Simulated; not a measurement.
# H2S4, PBE: a self-consistent calculation at fixed positions

Program: an electronic-structure code (development build), plane waves with its own PAW datasets. The cell is a known structure type with other elements put in, at an estimated volume. It was generated, and needn't be a real material.

## Input

Lengths are in Å, energies in eV and positions fractional. Keys for the starting density, mixing and convergence are left out.

```yaml
crystal:
  lattice:
    - [3.167341, 2.76554, 0.0]
    - [3.167341, -2.76554, 0.0]
    - [0.0, 0.0, -8.881239]
  atoms:
    - { symbol: H, position: [0.0, 0.0, 0.5] }
    - { symbol: H, position: [0.5, 0.5, 0.0] }
    - { symbol: S, position: [0.2, 0.8, 0.8719] }
    - { symbol: S, position: [0.3, 0.7, 0.3719] }
    - { symbol: S, position: [0.8, 0.2, 0.1281] }
    - { symbol: S, position: [0.7, 0.3, 0.6281] }
kpoints:
  mp_grid: { grid: [4, 4, 2], shift: [0.0, 0.0, 0.0] }
magnetization:
  spin_polarized: false
scf:
  occupations: { method: fermi_dirac }
  lower_state_search: "off"
hamiltonian:
  pseudopotentials: { kind: paw }
  xc: pbe
basis:
  ecutwfc: 420
```

## Result

- Free energy: -3631.0144 eV per cell, -605.1691 eV per atom (its zero depends on the PAW datasets)
- Energy extrapolated to zero smearing: -3630.8575 eV per cell
- Valence electrons: 26
- k-points at the start of the run: 14
- Spin: not polarised

Electrons near each atom are the smooth valence density's integral over a sphere (radii in Å: H 0.66, S 1.32). The spheres may overlap, only waves up to 11 Å⁻¹ are summed, and the values aren't ionic charges.

| Atom | Electrons |
|---|---|
| H 1 | 0.45 |
| H 2 | 0.45 |
| S 3 | 4.73 |
| S 4 | 4.73 |
| S 5 | 4.73 |
| S 6 | 4.73 |

Long-wave Fourier components of the smooth valence density, as its integral over the cell times exp(-iG·r), in electrons:

| h k l | d, Å | Re | Im |
|---|---|---|---|
| 0 0 2 | 4.441 | 0.92 | 0.00 |
| 0 1 1 | 3.772 | 1.56 | 0.00 |
| 0 1 -1 | 3.772 | 1.56 | 0.00 |
| 1 0 1 | 3.772 | 1.56 | 0.00 |
| 1 0 -1 | 3.772 | 1.56 | 0.00 |
| 1 1 0 | 3.167 | 11.7 | 0.00 |
| 0 1 2 | 3.038 | -9.60 | 0.00 |
| 0 1 -2 | 3.038 | 9.60 | 0.00 |
| 1 0 2 | 3.038 | 9.60 | 0.00 |
| 1 0 -2 | 3.038 | -9.60 | 0.00 |
| 1 -1 0 | 2.765 | -5.89 | 0.00 |
| 1 -1 1 | 2.640 | 3.35 | 0.00 |
| 1 -1 -1 | 2.640 | -3.35 | 0.00 |
| 1 1 2 | 2.579 | 0.76 | 0.00 |

This state isn't known to be the ground state.
